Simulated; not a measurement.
# Yb3N3B, r2SCAN: a self-consistent calculation at fixed positions

Program: an electronic-structure code (development build), plane waves with its own PAW datasets. The cell is a known structure type with other elements put in, then strained and with its atoms displaced. It was generated, and needn't be a real material.

## Input

Lengths are in Å, energies in eV and positions fractional. Keys for the starting density, mixing and convergence are left out.

```yaml
crystal:
  lattice:
    - [3.415026, -0.01818, -0.000205]
    - [-0.018416, 3.46803, 0.006765]
    - [-0.000509, 0.016624, 8.572564]
  atoms:
    - { symbol: Yb, position: [0.961512, 0.022039, 0.988578] }
    - { symbol: Yb, position: [0.510025, 0.53019, 0.265702] }
    - { symbol: Yb, position: [0.481657, 0.493367, 0.721976] }
    - { symbol: "N", position: [0.467999, 0.543677, 0.99796] }
    - { symbol: "N", position: [0.004333, 0.986265, 0.328183] }
    - { symbol: "N", position: [0.007046, 0.980392, 0.664736] }
    - { symbol: B, position: [0.996002, 0.978612, 0.509251] }
kpoints:
  mp_grid: { grid: [5, 5, 2], shift: [0.0, 0.0, 0.0] }
magnetization:
  spin_polarized: false
scf:
  occupations: { method: methfessel_paxton, width: 0.0321 }
  lower_state_search: standard
hamiltonian:
  pseudopotentials: { kind: paw }
  xc: r2scan
basis:
  ecutwfc: 500
```

## Result

- Free energy: -42737.1668 eV per cell, -6105.3095 eV per atom (its zero depends on the PAW datasets)
- Energy extrapolated to zero smearing: -42737.1669 eV per cell
- Valence electrons: 90
- k-points at the start of the run: 26
- Spin: not polarised

Electrons near each atom are the smooth valence density's integral over a sphere (radii in Å: Yb 1.40, N 1.02, B 1.15). The spheres may overlap, only waves up to 11 Å⁻¹ are summed, and the values aren't ionic charges.

| Atom | Electrons |
|---|---|
| Yb 1 | 22.21 |
| Yb 2 | 22.22 |
| Yb 3 | 22.23 |
| N 4 | 4.87 |
| N 5 | 4.93 |
| N 6 | 5.18 |
| B 7 | 3.81 |

Long-wave Fourier components of the smooth valence density, as its integral over the cell times exp(-iG·r), in electrons:

| h k l | d, Å | Re | Im |
|---|---|---|---|
| 0 0 1 | 8.572 | 13.9 | 1.47 |
| 0 0 2 | 4.286 | -16.2 | -0.36 |
| 0 1 0 | 3.468 | -12.3 | 2.27 |
| 1 0 0 | 3.415 | -12.8 | 2.29 |
| 0 1 1 | 3.219 | 16.9 | -1.05 |
| 0 1 -1 | 3.210 | 9.01 | -3.16 |
| 1 0 -1 | 3.172 | 9.74 | 2.25 |
| 1 0 1 | 3.172 | 15.3 | 5.05 |
| 0 0 3 | 2.857 | 37.6 | 5.74 |
| 0 1 2 | 2.701 | 38.8 | 0.49 |
| 0 1 -2 | 2.691 | 39.4 | -7.86 |
| 1 0 -2 | 2.671 | 40.0 | -0.17 |
| 1 0 2 | 2.671 | 37.3 | 7.87 |
| 1 -1 0 | 2.446 | 50.9 | 8.58 |

This state isn't known to be the ground state.
